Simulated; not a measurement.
# Se6TeO2, a composed functional: a self-consistent calculation at fixed positions

Program: an electronic-structure code (development build), plane waves with its own PAW datasets. The cell is a known structure type with other elements put in, at an estimated volume. It was generated, and needn't be a real material.

## Input

Lengths are in Å, energies in eV and positions fractional. Keys for the starting density, mixing and convergence are left out.

```yaml
crystal:
  lattice:
    - [6.282194, 0.0, 0.0]
    - [-1.320475, 6.174197, 0.0]
    - [-0.076813, -1.296073, 6.235754]
  atoms:
    - { symbol: Se, position: [0.0836, 0.7671, 0.6794] }
    - { symbol: Se, position: [0.9164, 0.2329, 0.3206] }
    - { symbol: Se, position: [0.3057, 0.9531, 0.2026] }
    - { symbol: Se, position: [0.6943, 0.0469, 0.7974] }
    - { symbol: Te, position: [0.0, 0.0, 0.0] }
    - { symbol: O, position: [0.5392, 0.4276, 0.5536] }
    - { symbol: O, position: [0.4608, 0.5724, 0.4464] }
    - { symbol: Se, position: [0.2282, 0.3219, 0.9101] }
    - { symbol: Se, position: [0.7718, 0.6781, 0.0899] }
kpoints:
  mp_grid: { grid: [2, 2, 2], shift: [0, 0, 0] }
magnetization:
  spin_polarized: false
scf:
  occupations: { method: fermi_dirac, width: 0.0116 }
hamiltonian:
  pseudopotentials: { kind: paw }
  xc:
    exchange: hjs_pbesol
    correlation: pbesol
    exx: { coeff: 0.228, omega: 0.196 }
basis:
  ecutwfc: 420
```

## Result

The hybrid ran on the mesh above. Its free energy and density were then corrected to a 3×3×3 mesh, by adding the change that a PBEsol run showed between the two meshes.

- Free energy: -40655.5808 eV per cell, -4517.2868 eV per atom (its zero depends on the PAW datasets)
- Valence electrons: 124
- k-points at the start of the run: 8
- Spin: not polarised

Electrons near each atom are the smooth valence density's integral over a sphere (radii in Å: Se 1.40, Te 1.40, O 0.95). The spheres may overlap, only waves up to 11 Å⁻¹ are summed, and the values aren't ionic charges.

| Atom | Electrons |
|---|---|
| Se 1 | 14.78 |
| Se 2 | 14.78 |
| Se 3 | 14.79 |
| Se 4 | 14.79 |
| Te 5 | 14.70 |
| O 6 | 5.47 |
| O 7 | 5.47 |
| Se 8 | 14.79 |
| Se 9 | 14.79 |

Long-wave Fourier components of the smooth valence density, as its integral over the cell times exp(-iG·r), in electrons:

| h k l | d, Å | Re | Im |
|---|---|---|---|
| 0 0 1 | 6.236 | 23.6 | 0.00 |
| 1 0 0 | 6.134 | 21.7 | 0.00 |
| 0 1 0 | 6.045 | 21.5 | 0.00 |
| 0 1 -1 | 4.863 | 20.0 | 0.00 |
| 1 -1 0 | 4.862 | 15.9 | 0.00 |
| 1 0 -1 | 4.499 | 10.8 | 0.00 |
| 1 0 1 | 4.256 | 13.2 | 0.00 |
| 1 -1 1 | 4.078 | 18.1 | 0.00 |
| 0 1 1 | 3.957 | 14.1 | 0.00 |
| 1 1 0 | 3.905 | 10.4 | 0.00 |
| 1 -1 -1 | 3.629 | 24.2 | 0.00 |
| 1 1 -1 | 3.590 | 20.9 | 0.00 |
| 0 0 2 | 3.118 | -6.59 | 0.00 |
| 1 1 1 | 3.086 | -63.0 | 0.00 |

This state isn't known to be the ground state.
